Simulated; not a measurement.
# Ru2O6Cs2, r2SCAN: a self-consistent calculation at fixed positions

Program: an electronic-structure code (development build), plane waves with its own PAW datasets. The cell is a known structure type with other elements put in, at an estimated volume. It was generated, and needn't be a real material.

## Input

Lengths are in Å, energies in eV and positions fractional. Keys for the starting density, mixing and convergence are left out.

```yaml
crystal:
  lattice:
    - [3.90791666, 0.0, 0.0]
    - [0.0, 3.90791666, 0.0]
    - [0.0, 0.0, 7.81583333]
  atoms:
    - { symbol: Ru, position: [0.0, 0.0, 0.0], spin: 3.0 }
    - { symbol: Ru, position: [0.0, 0.0, 0.5], spin: 3.0 }
    - { symbol: O, position: [0.5, 0.0, 0.0] }
    - { symbol: O, position: [0.5, 0.0, 0.5] }
    - { symbol: O, position: [0.0, 0.5, 0.0] }
    - { symbol: O, position: [0.0, 0.5, 0.5] }
    - { symbol: O, position: [0.0, 0.0, 0.25] }
    - { symbol: O, position: [0.0, 0.0, 0.75] }
    - { symbol: Cs, position: [0.5, 0.5, 0.25] }
    - { symbol: Cs, position: [0.5, 0.5, 0.75] }
kpoints:
  mp_grid: { grid: [5, 5, 3], shift: [0.0, 0.0, 0.0] }
magnetization:
  spin_polarized: true
scf:
  occupations: { method: gaussian, width: 0.0362 }
hamiltonian:
  pseudopotentials: { kind: paw }
  xc: r2scan
basis:
  ecutwfc: 500
```

## Result

- Free energy: -26558.8790 eV per cell, -2655.8879 eV per atom (its zero depends on the PAW datasets)
- Energy extrapolated to zero smearing: -26558.8778 eV per cell
- Valence electrons: 86
- k-points at the start of the run: 12
- Spin: collinear
- Total spin moment of the cell: about 2.2 μB

Electrons near each atom are the smooth valence density's integral over a sphere (radii in Å: Ru 1.40, O 0.95, Cs 1.40). The spheres may overlap, only waves up to 11 Å⁻¹ are summed, and the values aren't ionic charges. The spin moments are the program's own, from other spheres that don't overlap.

| Atom | Electrons | Spin moment, μB |
|---|---|---|
| Ru 1 | 15.84 | 0.52 |
| Ru 2 | 15.84 | 0.52 |
| O 3 | 5.74 | 0.10 |
| O 4 | 5.74 | 0.10 |
| O 5 | 5.74 | 0.10 |
| O 6 | 5.74 | 0.10 |
| O 7 | 5.73 | 0.19 |
| O 8 | 5.73 | 0.19 |
| Cs 9 | 6.90 | 0.00 |
| Cs 10 | 6.90 | 0.00 |

Long-wave Fourier components of the smooth valence density, as its integral over the cell times exp(-iG·r), in electrons:

| h k l | d, Å | Re | Im |
|---|---|---|---|
| 0 0 2 | 3.908 | 23.5 | 0.00 |
| 0 1 0 | 3.908 | 23.6 | 0.00 |
| 1 0 0 | 3.908 | 23.6 | 0.00 |
| 0 1 2 | 2.763 | 13.9 | 0.00 |
| 0 1 -2 | 2.763 | 13.9 | 0.00 |
| 1 0 2 | 2.763 | 13.9 | 0.00 |
| 1 0 -2 | 2.763 | 13.9 | 0.00 |
| 1 1 0 | 2.763 | 13.9 | 0.00 |
| 1 -1 0 | 2.763 | 13.9 | 0.00 |
| 1 1 2 | 2.256 | -9.73 | 0.00 |
| 1 1 -2 | 2.256 | -9.73 | 0.00 |
| 1 -1 2 | 2.256 | -9.73 | 0.00 |
| 1 -1 -2 | 2.256 | -9.73 | 0.00 |
| 0 0 4 | 1.954 | 29.5 | 0.00 |

This state isn't known to be the ground state.
